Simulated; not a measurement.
# B2ErCo2NiNaH3, r2SCAN: a self-consistent calculation at fixed positions

Program: an electronic-structure code (development build), plane waves with its own PAW datasets. The cell is a stack of two films. It was generated, and needn't be a real material.

## Input

Lengths are in Å, energies in eV and positions fractional. Keys for the starting density, mixing and convergence are left out.

```yaml
crystal:
  lattice:
    - [3.446277, -0.000409, -0.000675]
    - [0.000409, -3.445867, -0.001307]
    - [-0.001613, 0.003121, 8.232224]
  atoms:
    - { symbol: B, position: [0.378544, 0.828857, 0.208551] }
    - { symbol: B, position: [0.831759, 0.337164, 0.478285] }
    - { symbol: Er, position: [0.895971, 0.365091, 0.086317] }
    - { symbol: Co, position: [0.354986, 0.326549, 0.342524] }
    - { symbol: Co, position: [0.872035, 0.852371, 0.358662] }
    - { symbol: Ni, position: [0.124117, 0.394462, 0.660991] }
    - { symbol: Na, position: [0.642755, 0.942147, 0.87764] }
    - { symbol: H, position: [0.123465, 0.369992, 0.886055] }
    - { symbol: H, position: [0.169396, 0.939673, 0.685009] }
    - { symbol: H, position: [0.684427, 0.44329, 0.681776] }
kpoints:
  mp_grid: { grid: [5, 5, 3], shift: [0.5, 0.5, 0.0] }
magnetization:
  spin_polarized: false
scf:
  occupations: { method: cold, width: 0.0527 }
  lower_state_search: standard
hamiltonian:
  pseudopotentials: { kind: paw }
  xc: r2scan
total_charge: -1
basis:
  ecutwfc: 500
```

## Result

- Free energy: -30039.9464 eV per cell, -3003.9946 eV per atom (its zero depends on the PAW datasets)
- Energy extrapolated to zero smearing: -30039.9445 eV per cell
- Valence electrons: 93
- k-points at the start of the run: 38
- Spin: not polarised

Electrons near each atom are the smooth valence density's integral over a sphere (radii in Å: B 1.15, Er 1.40, Co 1.39, Ni 1.38, Na 1.40, H 0.66). The spheres may overlap, only waves up to 11 Å⁻¹ are summed, and the values aren't ionic charges.

| Atom | Electrons |
|---|---|
| B 1 | 3.06 |
| B 2 | 3.34 |
| Er 3 | 20.55 |
| Co 4 | 17.67 |
| Co 5 | 17.57 |
| Ni 6 | 18.29 |
| Na 7 | 8.65 |
| H 8 | 0.75 |
| H 9 | 0.69 |
| H 10 | 0.71 |

Long-wave Fourier components of the smooth valence density, as its integral over the cell times exp(-iG·r), in electrons:

| h k l | d, Å | Re | Im |
|---|---|---|---|
| 0 0 1 | 8.232 | -6.72 | -17.0 |
| 0 0 2 | 4.116 | -7.94 | 4.66 |
| 1 0 0 | 3.446 | 19.8 | 3.63 |
| 0 1 0 | 3.446 | -14.0 | -19.9 |
| 0 1 -1 | 3.179 | 1.06 | -0.73 |
| 1 0 -1 | 3.179 | -7.57 | 14.1 |
| 1 0 1 | 3.179 | 7.57 | 15.0 |
| 0 1 1 | 3.178 | 0.48 | -4.11 |
| 0 0 3 | 2.744 | 29.4 | -14.7 |
| 0 1 -2 | 2.643 | 16.5 | -24.5 |
| 1 0 -2 | 2.643 | 8.97 | 30.3 |
| 1 0 2 | 2.642 | -2.43 | -7.75 |
| 0 1 2 | 2.641 | -16.4 | 22.9 |
| 1 1 0 | 2.437 | -23.6 | 10.5 |

This state isn't known to be the ground state.
